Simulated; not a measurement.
# S6PdTa2, PBE: a self-consistent calculation at fixed positions

Program: an electronic-structure code (development build), plane waves with its own PAW datasets. The cell is disordered. It was generated, and needn't be a real material.

## Input

Lengths are in Å, energies in eV and positions fractional. Keys for the starting density, mixing and convergence are left out.

```yaml
crystal:
  lattice:
    - [4.858668, 0.446504, -0.541987]
    - [-0.720292, 7.193945, 0.634838]
    - [0.537031, -1.030229, 5.303762]
  atoms:
    - { symbol: S, position: [0.11591, 0.585026, 0.505539] }
    - { symbol: S, position: [0.72215, 0.38359, 0.651453] }
    - { symbol: Pd, position: [0.366578, 0.839374, 0.136294] }
    - { symbol: S, position: [0.345657, 0.32214, 0.030829] }
    - { symbol: S, position: [0.538155, 0.771479, 0.65542] }
    - { symbol: Ta, position: [0.218409, 0.184412, 0.506634] }
    - { symbol: Ta, position: [0.836692, 0.095461, 0.981567] }
    - { symbol: S, position: [0.65819, 0.553042, 0.281797] }
    - { symbol: S, position: [0.011607, 0.569003, 0.963044] }
kpoints:
  mp_grid: { grid: [4, 3, 4], shift: [0.5, 0.5, 0.5] }
magnetization:
  spin_polarized: false
scf:
  occupations: { method: fermi_dirac }
  lower_state_search: "off"
hamiltonian:
  pseudopotentials: { kind: paw }
  xc: pbe
basis:
  ecutwfc: 420
```

## Result

- Free energy: -32241.2488 eV per cell, -3582.3610 eV per atom (its zero depends on the PAW datasets)
- Energy extrapolated to zero smearing: -32241.1001 eV per cell
- Valence electrons: 80
- k-points at the start of the run: 24
- Spin: not polarised

Electrons near each atom are the smooth valence density's integral over a sphere (radii in Å: S 1.32, Pd 1.40, Ta 1.40). The spheres may overlap, only waves up to 11 Å⁻¹ are summed, and the values aren't ionic charges.

| Atom | Electrons |
|---|---|
| S 1 | 5.11 |
| S 2 | 5.21 |
| Pd 3 | 16.99 |
| S 4 | 5.17 |
| S 5 | 5.05 |
| Ta 6 | 10.61 |
| Ta 7 | 10.59 |
| S 8 | 5.17 |
| S 9 | 5.13 |

Long-wave Fourier components of the smooth valence density, as its integral over the cell times exp(-iG·r), in electrons:

| h k l | d, Å | Re | Im |
|---|---|---|---|
| 0 1 0 | 7.210 | 3.27 | 0.90 |
| 0 0 1 | 5.393 | 8.35 | -6.78 |
| 1 0 0 | 4.906 | -5.40 | -10.3 |
| 0 1 -1 | 4.573 | 0.07 | 10.2 |
| 0 1 1 | 4.102 | 17.8 | 2.53 |
| 1 -1 0 | 4.096 | -7.97 | 6.25 |
| 1 1 0 | 4.017 | 0.87 | -15.6 |
| 1 0 -1 | 3.683 | 6.99 | -2.98 |
| 0 2 0 | 3.605 | -6.85 | -1.66 |
| 1 0 1 | 3.577 | -10.8 | 10.9 |
| 1 1 -1 | 3.365 | 18.9 | 5.49 |
| 1 -1 1 | 3.326 | -13.3 | 12.9 |
| 1 -1 -1 | 3.201 | -10.7 | 2.79 |
| 0 2 -1 | 3.167 | -2.36 | 5.89 |

This state isn't known to be the ground state.
